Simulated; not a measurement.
# Ti4Sc4O8, PBE +U: a self-consistent calculation at fixed positions

Program: an electronic-structure code (development build), plane waves with its own PAW datasets. The cell is a known structure type with other elements put in, at an estimated volume. It was generated, and needn't be a real material.

## Input

Lengths are in Å, energies in eV and positions fractional. Keys for the starting density, mixing and convergence are left out.

```yaml
crystal:
  lattice:
    - [0.0, 5.58875566, 0.0]
    - [3.22667316, 0.0, 0.0]
    - [0.0, 0.0, 11.44343621]
  atoms:
    - { symbol: Ti, position: [0.33335, 0.99995, 0.25], spin: 1.0 }
    - { symbol: Ti, position: [0.83335, 0.49995, 0.25], spin: -1.0 }
    - { symbol: Ti, position: [0.16665, 0.49995, 0.75], spin: 1.0 }
    - { symbol: Ti, position: [0.66665, 0.99995, 0.75], spin: -1.0 }
    - { symbol: Sc, position: [0.0, 0.0, 0.0] }
    - { symbol: Sc, position: [0.5, 0.5, 0.0] }
    - { symbol: Sc, position: [0.0, 0.0, 0.5] }
    - { symbol: Sc, position: [0.5, 0.5, 0.5] }
    - { symbol: O, position: [0.33335, 0.99995, 0.08945] }
    - { symbol: O, position: [0.83335, 0.49995, 0.08945] }
    - { symbol: O, position: [0.16665, 0.49995, 0.58945] }
    - { symbol: O, position: [0.66665, 0.99995, 0.58945] }
    - { symbol: O, position: [0.33335, 0.99995, 0.41055] }
    - { symbol: O, position: [0.83335, 0.49995, 0.41055] }
    - { symbol: O, position: [0.1667, 0.5, 0.91055] }
    - { symbol: O, position: [0.6667, 0.0, 0.91055] }
kpoints:
  mp_grid: { grid: [3, 6, 2], shift: [0.0, 0.5, 0.5] }
magnetization:
  spin_polarized: true
scf:
  occupations: { method: cold, width: 0.0923 }
hamiltonian:
  pseudopotentials: { kind: paw }
  xc: pbe
  hubbard:
    projectors: all-electron-ortho-atomic
    sites: [{ species: Ti, l: d, u_eff: 2.39 }]
basis:
  ecutwfc: 420
```

## Result

- Free energy: -23096.1415 eV per cell, -1443.5088 eV per atom (its zero depends on the PAW datasets)
- Energy extrapolated to zero smearing: -23096.1424 eV per cell
- Valence electrons: 140
- k-points at the start of the run: 18
- Spin: collinear
- Total spin moment of the cell: about 2.3 μB

Electrons near each atom are the smooth valence density's integral over a sphere (radii in Å: Ti 1.40, Sc 1.40, O 0.95). The spheres may overlap, only waves up to 11 Å⁻¹ are summed, and the values aren't ionic charges. The spin moments are the program's own, from other spheres that don't overlap.

| Atom | Electrons | Spin moment, μB |
|---|---|---|
| Ti 1 | 11.55 | 0.73 |
| Ti 2 | 11.52 | -0.21 |
| Ti 3 | 11.55 | 0.73 |
| Ti 4 | 11.52 | -0.21 |
| Sc 5 | 10.05 | 0.00 |
| Sc 6 | 10.05 | 0.00 |
| Sc 7 | 10.05 | 0.00 |
| Sc 8 | 10.05 | 0.00 |
| O 9 | 5.83 | -0.01 |
| O 10 | 5.83 | 0.01 |
| O 11 | 5.83 | -0.01 |
| O 12 | 5.83 | 0.01 |
| O 13 | 5.83 | -0.01 |
| O 14 | 5.83 | 0.01 |
| O 15 | 5.83 | -0.01 |
| O 16 | 5.83 | 0.01 |

Long-wave Fourier components of the smooth valence density, as its integral over the cell times exp(-iG·r), in electrons:

| h k l | d, Å | Re | Im |
|---|---|---|---|
| 0 0 2 | 5.722 | 14.6 | 0.00 |
| 1 0 0 | 5.589 | 0.00 | -0.03 |
| 1 0 2 | 3.998 | 0.00 | 0.04 |
| 1 0 -2 | 3.998 | 0.00 | 0.04 |
| 0 1 1 | 3.106 | 0.00 | -0.06 |
| 0 1 -1 | 3.106 | 0.00 | 0.06 |
| 0 0 4 | 2.861 | 31.1 | 0.00 |
| 1 1 0 | 2.794 | -7.03 | -0.01 |
| 1 -1 0 | 2.794 | -7.03 | 0.01 |
| 2 0 0 | 2.794 | -6.98 | 0.00 |
| 1 1 1 | 2.715 | -38.6 | -0.01 |
| 1 1 -1 | 2.715 | 38.6 | 0.01 |
| 1 -1 1 | 2.715 | -38.6 | 0.01 |
| 1 -1 -1 | 2.715 | 38.6 | -0.01 |

This state isn't known to be the ground state.
